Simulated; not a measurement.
# Ge3Lu3Ag3, HSE06: a self-consistent calculation at fixed positions

Program: an electronic-structure code (development build), plane waves with its own PAW datasets. The cell is a known structure type with other elements put in, at an estimated volume. It was generated, and needn't be a real material.

## Input

Lengths are in Å, energies in eV and positions fractional. Keys for the starting density, mixing and convergence are left out.

```yaml
crystal:
  lattice:
    - [7.015818, 0.0, 0.0]
    - [-3.507909, 6.075879, 0.0]
    - [0.0, 0.0, 4.117232]
  atoms:
    - { symbol: Ge, position: [0.0, 0.0, 0.0] }
    - { symbol: Lu, position: [0.58159, 0.0, 0.0] }
    - { symbol: Lu, position: [0.41841, 0.41841, 0.0] }
    - { symbol: Lu, position: [0.0, 0.58159, 0.0] }
    - { symbol: Ge, position: [0.3333, 0.6667, 0.5] }
    - { symbol: Ge, position: [0.6667, 0.3333, 0.5] }
    - { symbol: Ag, position: [0.25011, 0.0, 0.5] }
    - { symbol: Ag, position: [0.74989, 0.74989, 0.5] }
    - { symbol: Ag, position: [0.0, 0.25011, 0.5] }
kpoints:
  mp_grid: { grid: [2, 2, 3], shift: [0, 0, 0] }
magnetization:
  spin_polarized: false
scf:
  occupations: { method: fermi_dirac, width: 0.0472 }
hamiltonian:
  pseudopotentials: { kind: paw }
  xc: hse06
basis:
  ecutwfc: 420
```

## Result

The hybrid ran on the mesh above. Its free energy and density were then corrected to a 3×3×5 mesh, by adding the change that a PBE run showed between the two meshes.

- Free energy: -79871.3875 eV per cell, -8874.5986 eV per atom (its zero depends on the PAW datasets)
- Valence electrons: 174
- k-points at the start of the run: 6
- Spin: not polarised

Electrons near each atom are the smooth valence density's integral over a sphere (radii in Å: Ge 1.40, Lu 1.40, Ag 1.40). The spheres may overlap, only waves up to 11 Å⁻¹ are summed, and the values aren't ionic charges.

| Atom | Electrons |
|---|---|
| Ge 1 | 13.06 |
| Lu 2 | 22.82 |
| Lu 3 | 22.82 |
| Lu 4 | 22.82 |
| Ge 5 | 13.15 |
| Ge 6 | 13.15 |
| Ag 7 | 18.28 |
| Ag 8 | 18.28 |
| Ag 9 | 18.28 |

Long-wave Fourier components of the smooth valence density, as its integral over the cell times exp(-iG·r), in electrons:

| h k l | d, Å | Re | Im |
|---|---|---|---|
| 1 0 0 | 6.076 | 0.42 | 0.00 |
| 0 1 0 | 6.076 | 0.42 | 0.00 |
| 1 -1 0 | 6.076 | 0.41 | 0.00 |
| 0 0 1 | 4.117 | 3.14 | 0.00 |
| 1 1 0 | 3.508 | -5.04 | 6.18 |
| 1 -2 0 | 3.508 | -5.04 | 6.18 |
| 2 -1 0 | 3.508 | -5.04 | -6.18 |
| 0 1 1 | 3.408 | -6.52 | 0.00 |
| 0 1 -1 | 3.408 | -6.52 | 0.00 |
| 1 0 1 | 3.408 | -6.52 | 0.00 |
| 1 0 -1 | 3.408 | -6.52 | 0.00 |
| 1 -1 1 | 3.408 | -6.51 | 0.00 |
| 1 -1 -1 | 3.408 | -6.51 | 0.00 |
| 2 0 0 | 3.038 | 22.3 | 0.00 |

This state isn't known to be the ground state.
